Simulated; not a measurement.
# BrO2, PBEsol: a self-consistent calculation at fixed positions

Program: an electronic-structure code (development build), plane waves with its own PAW datasets. The cell is a known structure type with other elements put in, then strained and with its atoms displaced. It was generated, and needn't be a real material.

## Input

Lengths are in Å, energies in eV and positions fractional. Keys for the starting density, mixing and convergence are left out.

```yaml
crystal:
  lattice:
    - [-0.037881, 2.732102, 2.767831]
    - [2.775814, -0.092492, 2.822443]
    - [2.696524, 2.707424, -0.013203]
  atoms:
    - { symbol: Br, position: [0.960484, 0.983683, 0.012601] }
    - { symbol: O, position: [0.241879, 0.207925, 0.291244] }
    - { symbol: O, position: [0.770952, 0.711863, 0.746792] }
kpoints:
  mp_grid: { grid: [6, 6, 6], shift: [0.0, 0.0, 0.0] }
magnetization:
  spin_polarized: false
scf:
  occupations: { method: tetrahedron }
  lower_state_search: "off"
hamiltonian:
  pseudopotentials: { kind: paw }
  xc: pbesol
basis:
  ecutwfc: 420
```

## Result

- Free energy: -3849.8159 eV per cell, -1283.2720 eV per atom (its zero depends on the PAW datasets)
- Valence electrons: 19
- k-points at the start of the run: 112
- Spin: not polarised

Electrons near each atom are the smooth valence density's integral over a sphere (radii in Å: Br 1.40, O 0.95). The spheres may overlap, only waves up to 11 Å⁻¹ are summed, and the values aren't ionic charges.

| Atom | Electrons |
|---|---|
| Br 1 | 5.61 |
| O 2 | 5.31 |
| O 3 | 5.31 |

Long-wave Fourier components of the smooth valence density, as its integral over the cell times exp(-iG·r), in electrons:

| h k l | d, Å | Re | Im |
|---|---|---|---|
| 0 1 0 | 3.291 | 3.09 | 0.36 |
| 1 0 0 | 3.206 | 3.62 | 0.61 |
| 0 0 1 | 3.167 | 1.61 | -0.08 |
| 1 1 1 | 3.147 | 3.03 | 0.74 |
| 1 1 0 | 2.801 | -5.92 | -0.95 |
| 1 0 1 | 2.764 | -5.92 | 1.66 |
| 0 1 1 | 2.753 | -5.85 | -1.01 |
| 1 -1 0 | 1.993 | 6.14 | -1.54 |
| 0 1 -1 | 1.991 | 6.02 | 2.20 |
| 1 2 1 | 1.977 | 6.00 | 2.18 |
| 1 0 -1 | 1.950 | 6.07 | 0.66 |
| 2 1 1 | 1.944 | 6.09 | 0.60 |
| 1 1 2 | 1.911 | 5.96 | -0.03 |
| 1 2 0 | 1.709 | -0.27 | -0.18 |

This state isn't known to be the ground state.
